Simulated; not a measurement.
# C2PtRb2, LDA: a self-consistent calculation at fixed positions

Program: an electronic-structure code (development build), plane waves with its own PAW datasets. The cell is strained, with displaced atoms. It was generated, and needn't be a real material.

## Input

Lengths are in Å, energies in eV and positions fractional. Keys for the starting density, mixing and convergence are left out.

```yaml
crystal:
  lattice:
    - [5.407536, 0.015608, 0.061538]
    - [-2.690251, 4.651663, -0.120781]
    - [0.059884, -0.101143, 5.260629]
  atoms:
    - { symbol: C, position: [0.009407, 0.0155, 0.374412] }
    - { symbol: C, position: [0.000243, 0.981916, 0.605082] }
    - { symbol: Pt, position: [0.951562, 0.965869, 0.009346] }
    - { symbol: Rb, position: [0.335672, 0.648488, 0.299403] }
    - { symbol: Rb, position: [0.652084, 0.33578, 0.709934] }
kpoints:
  mp_grid: { grid: [4, 4, 4], shift: [0.0, 0.5, 0.0] }
magnetization:
  spin_polarized: false
scf:
  occupations: { method: gaussian, width: 0.0816 }
  lower_state_search: "off"
hamiltonian:
  pseudopotentials: { kind: paw }
  xc: lda
basis:
  ecutwfc: 420
```

## Result

- Free energy: -19071.9274 eV per cell, -3814.3855 eV per atom (its zero depends on the PAW datasets)
- Energy extrapolated to zero smearing: -19071.9274 eV per cell
- Valence electrons: 44
- k-points at the start of the run: 32
- Spin: not polarised

Electrons near each atom are the smooth valence density's integral over a sphere (radii in Å: C 1.06, Pt 1.40, Rb 1.40). The spheres may overlap, only waves up to 11 Å⁻¹ are summed, and the values aren't ionic charges.

| Atom | Electrons |
|---|---|
| C 1 | 4.43 |
| C 2 | 4.29 |
| Pt 3 | 17.17 |
| Rb 4 | 7.46 |
| Rb 5 | 7.46 |

Long-wave Fourier components of the smooth valence density, as its integral over the cell times exp(-iG·r), in electrons:

| h k l | d, Å | Re | Im |
|---|---|---|---|
| 0 0 1 | 5.257 | 6.45 | -1.11 |
| 1 0 0 | 4.689 | 13.7 | 3.94 |
| 1 -1 0 | 4.663 | 16.1 | 1.12 |
| 0 1 0 | 4.657 | 13.9 | 2.83 |
| 1 -1 1 | 3.558 | 18.7 | -0.11 |
| 0 1 -1 | 3.555 | 1.78 | 3.06 |
| 1 0 1 | 3.500 | 1.30 | 2.81 |
| 1 0 -1 | 3.498 | 17.1 | 5.43 |
| 1 -1 -1 | 3.422 | 0.22 | 2.10 |
| 0 1 1 | 3.421 | 16.9 | 1.76 |
| 2 -1 0 | 2.703 | 20.0 | 3.65 |
| 1 1 0 | 2.700 | 19.5 | 5.35 |
| 1 -2 0 | 2.685 | 20.4 | -1.80 |
| 0 0 2 | 2.628 | 4.22 | -0.76 |

This state isn't known to be the ground state.
